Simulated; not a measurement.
# NiAgO2, a composed functional: a self-consistent calculation at fixed positions

Program: an electronic-structure code (development build), plane waves with its own PAW datasets. The cell is strained, with displaced atoms. It was generated, and needn't be a real material.

## Input

Lengths are in Å, energies in eV and positions fractional. Keys for the starting density, mixing and convergence are left out.

```yaml
crystal:
  lattice:
    - [2.958446, -0.067142, -0.000376]
    - [-1.537369, 2.636484, -0.103114]
    - [0.037981, -1.983796, 6.267969]
  atoms:
    - { symbol: Ni, position: [0.514118, 0.997582, 0.497634], spin: 2.0 }
    - { symbol: Ag, position: [0.998118, 0.009416, 0.000597] }
    - { symbol: O, position: [0.120203, 0.227196, 0.346105] }
    - { symbol: O, position: [0.877659, 0.769593, 0.657573] }
kpoints:
  mp_grid: { grid: [4, 4, 2], shift: [0, 0, 0] }
magnetization:
  spin_polarized: true
scf:
  occupations: { method: fermi_dirac }
hamiltonian:
  pseudopotentials: { kind: paw }
  xc:
    exchange: pbe
    correlation: pbe
    exx: { coeff: 0.168, omega: 0.168 }
basis:
  ecutwfc: 420
```

## Result

The hybrid ran on the mesh above. Its free energy and density were then corrected to a 7×7×3 mesh, by adding the change that a PBE run showed between the two meshes.

- Free energy: -14563.0332 eV per cell, -3640.7583 eV per atom (its zero depends on the PAW datasets)
- Valence electrons: 49
- k-points at the start of the run: 20
- Spin: collinear
- Total spin moment of the cell: about 1.0 μB

Electrons near each atom are the smooth valence density's integral over a sphere (radii in Å: Ni 1.38, Ag 1.40, O 0.95). The spheres may overlap, only waves up to 11 Å⁻¹ are summed, and the values aren't ionic charges. The spin moments are the program's own, from other spheres that don't overlap.

| Atom | Electrons | Spin moment, μB |
|---|---|---|
| Ni 1 | 18.20 | 0.94 |
| Ag 2 | 18.06 | -0.01 |
| O 3 | 5.66 | 0.02 |
| O 4 | 5.65 | 0.01 |

Long-wave Fourier components of the smooth valence density, as its integral over the cell times exp(-iG·r), in electrons:

| h k l | d, Å | Re | Im |
|---|---|---|---|
| 0 0 1 | 6.184 | -5.81 | -0.23 |
| 0 0 2 | 3.092 | 23.1 | 0.38 |
| 0 1 -1 | 2.598 | 4.72 | -0.49 |
| 1 -1 0 | 2.581 | 4.97 | 2.06 |
| 1 -1 1 | 2.546 | 23.9 | -0.37 |
| 1 0 0 | 2.484 | 4.20 | 1.23 |
| 1 0 -1 | 2.458 | 23.9 | -1.05 |
| 0 1 0 | 2.449 | 23.7 | -0.44 |
| 0 1 -2 | 2.345 | 14.9 | -0.93 |
| 1 -1 -1 | 2.245 | 14.4 | -0.69 |
| 1 -1 2 | 2.179 | -7.50 | 1.57 |
| 1 0 1 | 2.177 | 14.0 | -0.72 |
| 1 0 -2 | 2.126 | -7.66 | 1.30 |
| 0 0 3 | 2.062 | 4.32 | -0.79 |

This state isn't known to be the ground state.
